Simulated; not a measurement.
# MgSnNi2, a composed functional: a self-consistent calculation at fixed positions

Program: an electronic-structure code (development build), plane waves with its own PAW datasets. The cell matches entry 1522736 of the Crystallography Open Database, at 1.005 times its volume per atom.

## Input

Lengths are in Å, energies in eV and positions fractional. Keys for the starting density, mixing and convergence are left out.

```yaml
crystal:
  lattice:
    - [0.0, 3.0534, 3.0534]
    - [3.0534, 0.0, 3.0534]
    - [3.0534, 3.0534, 0.0]
  atoms:
    - { symbol: Mg, position: [0.5, 0.5, 0.5] }
    - { symbol: Sn, position: [0.0, 0.0, 0.0] }
    - { symbol: Ni, position: [0.25, 0.25, 0.25] }
    - { symbol: Ni, position: [0.75, 0.75, 0.75] }
kpoints:
  mp_grid: { grid: [5, 5, 5], shift: [0.0, 0.0, 0.0] }
magnetization:
  spin_polarized: false
scf:
  occupations: { method: fermi_dirac }
  lower_state_search: "off"
hamiltonian:
  pseudopotentials: { kind: paw }
  xc: { exchange: rpw86, correlation: lda }
basis:
  ecutwfc: 420
```

## Result

- Free energy: -19871.6584 eV per cell, -4967.9146 eV per atom (its zero depends on the PAW datasets)
- Energy extrapolated to zero smearing: -19871.6245 eV per cell
- Valence electrons: 60
- k-points at the start of the run: 10
- Spin: not polarised

Electrons near each atom are the smooth valence density's integral over a sphere (radii in Å: Mg 1.40, Sn 1.40, Ni 1.38). The spheres may overlap, only waves up to 11 Å⁻¹ are summed, and the values aren't ionic charges.

| Atom | Electrons |
|---|---|
| Mg 1 | 9.33 |
| Sn 2 | 12.61 |
| Ni 3 | 17.74 |
| Ni 4 | 17.74 |

Long-wave Fourier components of the smooth valence density, as its integral over the cell times exp(-iG·r), in electrons:

| h k l | d, Å | Re | Im |
|---|---|---|---|
| 0 0 1 | 3.526 | 1.64 | 0.00 |
| 0 1 0 | 3.526 | 1.64 | 0.00 |
| 1 0 0 | 3.526 | 1.64 | 0.00 |
| 1 1 1 | 3.526 | 1.64 | 0.00 |
| 0 1 1 | 3.053 | -12.2 | 0.00 |
| 1 0 1 | 3.053 | -12.2 | 0.00 |
| 1 1 0 | 3.053 | -12.2 | 0.00 |
| 0 1 -1 | 2.159 | 34.1 | 0.00 |
| 1 0 -1 | 2.159 | 34.1 | 0.00 |
| 1 1 2 | 2.159 | 34.1 | 0.00 |
| 1 2 1 | 2.159 | 34.1 | 0.00 |
| 1 -1 0 | 2.159 | 34.1 | 0.00 |
| 2 1 1 | 2.159 | 34.1 | 0.00 |
| 0 1 2 | 1.841 | -0.81 | 0.00 |

This state isn't known to be the ground state.
